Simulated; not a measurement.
# Zn13Fe, PBE: a self-consistent calculation at fixed positions

Program: an electronic-structure code (development build), plane waves with its own PAW datasets. The cell matches entry 2010723 of the Crystallography Open Database, at 1.022 times its volume per atom.

## Input

Lengths are in Å, energies in eV and positions fractional. Keys for the starting density, mixing and convergence are left out.

```yaml
crystal:
  lattice:
    - [3.658695, 3.826933, 4.063278]
    - [3.658695, -3.826933, 4.063278]
    - [3.087546, 0.0, -4.063278]
  atoms:
    - { symbol: Zn, position: [0.0, 0.0, 0.0] }
    - { symbol: Fe, position: [0.0, 0.0, 0.5] }
    - { symbol: Zn, position: [0.61406, 0.61406, 0.93392] }
    - { symbol: Zn, position: [0.38594, 0.38594, 0.06608] }
    - { symbol: Zn, position: [0.22002, 0.22002, 0.37074] }
    - { symbol: Zn, position: [0.77998, 0.77998, 0.62926] }
    - { symbol: Zn, position: [0.37112, 0.78158, 0.3187] }
    - { symbol: Zn, position: [0.21842, 0.62888, 0.6813] }
    - { symbol: Zn, position: [0.62888, 0.21842, 0.6813] }
    - { symbol: Zn, position: [0.78158, 0.37112, 0.3187] }
    - { symbol: Zn, position: [0.3544, 0.9965, 0.8023] }
    - { symbol: Zn, position: [0.0035, 0.6456, 0.1977] }
    - { symbol: Zn, position: [0.6456, 0.0035, 0.1977] }
    - { symbol: Zn, position: [0.9965, 0.3544, 0.8023] }
kpoints:
  mp_grid: { grid: [3, 3, 4], shift: [0.5, 0.5, 0.5] }
magnetization:
  spin_polarized: false
scf:
  occupations: { method: fermi_dirac }
  lower_state_search: "off"
hamiltonian:
  pseudopotentials: { kind: paw }
  xc: pbe
basis:
  ecutwfc: 420
```

## Result

- Free energy: -47628.2912 eV per cell, -3402.0208 eV per atom (its zero depends on the PAW datasets)
- Energy extrapolated to zero smearing: -47628.2170 eV per cell
- Valence electrons: 172
- k-points at the start of the run: 12
- Spin: not polarised

Electrons near each atom are the smooth valence density's integral over a sphere (radii in Å: Zn 1.40, Fe 1.40). The spheres may overlap, only waves up to 11 Å⁻¹ are summed, and the values aren't ionic charges.

| Atom | Electrons |
|---|---|
| Zn 1 | 11.39 |
| Fe 2 | 15.88 |
| Zn 3 | 11.38 |
| Zn 4 | 11.38 |
| Zn 5 | 11.27 |
| Zn 6 | 11.27 |
| Zn 7 | 11.28 |
| Zn 8 | 11.28 |
| Zn 9 | 11.28 |
| Zn 10 | 11.28 |
| Zn 11 | 11.35 |
| Zn 12 | 11.35 |
| Zn 13 | 11.35 |
| Zn 14 | 11.35 |

Long-wave Fourier components of the smooth valence density, as its integral over the cell times exp(-iG·r), in electrons:

| h k l | d, Å | Re | Im |
|---|---|---|---|
| 0 1 0 | 6.234 | 11.0 | 0.00 |
| 1 0 0 | 6.234 | 11.0 | 0.00 |
| 1 1 0 | 5.371 | 7.39 | 0.00 |
| 0 0 1 | 5.013 | -3.00 | 0.00 |
| 0 1 -1 | 4.132 | -12.8 | 0.00 |
| 1 0 -1 | 4.132 | -12.8 | 0.00 |
| 1 1 -1 | 4.063 | -8.76 | 0.00 |
| 1 -1 0 | 3.827 | 4.54 | 0.00 |
| 0 1 1 | 3.715 | -12.9 | 0.00 |
| 1 0 1 | 3.715 | -12.9 | 0.00 |
| 1 1 1 | 3.365 | -1.99 | 0.00 |
| 1 2 0 | 3.244 | 4.79 | 0.00 |
| 2 1 0 | 3.244 | 4.79 | 0.00 |
| 0 2 0 | 3.117 | 2.81 | 0.00 |

This state isn't known to be the ground state.
